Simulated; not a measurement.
# La2Co2O2P2, PBE with spin-orbit coupling: a self-consistent calculation at fixed positions

Program: an electronic-structure code (development build), plane waves with its own PAW datasets. The cell is a known structure type with other elements put in, at an estimated volume. It was generated, and needn't be a real material.

## Input

Lengths are in Å, energies in eV and positions fractional. Keys for the starting density, mixing and convergence are left out.

```yaml
crystal:
  lattice:
    - [4.08078862, 0.0, 0.0]
    - [0.0, 4.08078862, 0.0]
    - [0.0, 0.0, 8.16944492]
  atoms:
    - { symbol: La, position: [0.25, 0.25, 0.1531] }
    - { symbol: La, position: [0.75, 0.75, 0.8469] }
    - { symbol: Co, position: [0.75, 0.25, 0.5], spin: 3, spin_axis: [-0.00052, -0.36013, -0.9329] }
    - { symbol: Co, position: [0.25, 0.75, 0.5], spin: 3, spin_axis: [-0.00052, -0.36013, -0.9329] }
    - { symbol: O, position: [0.75, 0.25, 0.0] }
    - { symbol: O, position: [0.25, 0.75, 0.0] }
    - { symbol: P, position: [0.25, 0.25, 0.626] }
    - { symbol: P, position: [0.75, 0.75, 0.374] }
kpoints:
  mp_grid: { grid: [5, 5, 3], shift: [0.0, 0.0, 0.5] }
magnetization:
  noncollinear: true
  spin_orbit: true
scf:
  occupations: { method: fermi_dirac }
hamiltonian:
  pseudopotentials: { kind: paw_fr }
  xc: pbe
total_charge: -1
basis:
  ecutwfc: 420
```

## Result

- Free energy: -25408.5240 eV per cell, -3176.0655 eV per atom (its zero depends on the PAW datasets)
- Energy extrapolated to zero smearing: -25408.4482 eV per cell
- Valence electrons: 79
- k-points at the start of the run: 38
- Spin: spinor wavefunctions
- Total spin moment of the cell: about (0.0, -1.3, 0.0) μB

Electrons near each atom are the smooth valence density's integral over a sphere (radii in Å: La 1.40, Co 1.39, O 0.95, P 1.39). The spheres may overlap, only waves up to 11 Å⁻¹ are summed, and the values aren't ionic charges. The spin moments are the program's own, under a smooth weight round each atom that overlaps its neighbours', so an atom can show some of a neighbour's spin and they needn't add up to the total.

| Atom | Electrons | Spin moment (x, y, z), μB |
|---|---|---|
| La 1 | 8.34 | 0.00, 0.00, 0.00 |
| La 2 | 8.34 | 0.00, 0.00, 0.00 |
| Co 3 | 17.04 | 0.00, -0.61, -0.01 |
| Co 4 | 17.04 | 0.00, -0.61, -0.01 |
| O 5 | 5.73 | 0.00, 0.00, 0.00 |
| O 6 | 5.73 | 0.00, 0.00, 0.00 |
| P 7 | 4.83 | 0.00, -0.03, 0.00 |
| P 8 | 4.83 | 0.00, -0.03, 0.00 |

Long-wave Fourier components of the smooth valence density, as its integral over the cell times exp(-iG·r), in electrons:

| h k l | d, Å | Re | Im |
|---|---|---|---|
| 0 0 1 | 8.169 | -16.3 | 0.00 |
| 0 0 2 | 4.085 | 34.7 | 0.00 |
| 0 1 1 | 3.651 | -5.17 | 0.00 |
| 0 1 -1 | 3.651 | 5.17 | 0.00 |
| 1 0 1 | 3.651 | -5.17 | 0.00 |
| 1 0 -1 | 3.651 | 5.17 | 0.00 |
| 0 1 2 | 2.887 | -10.4 | 0.00 |
| 0 1 -2 | 2.887 | 10.4 | 0.00 |
| 1 0 2 | 2.887 | -10.4 | 0.00 |
| 1 0 -2 | 2.887 | 10.4 | 0.00 |
| 1 1 0 | 2.886 | 22.8 | 0.00 |
| 1 -1 0 | 2.886 | -22.8 | 0.00 |
| 0 0 3 | 2.723 | -19.8 | 0.00 |
| 1 1 1 | 2.721 | -17.4 | 0.00 |

This state isn't known to be the ground state.
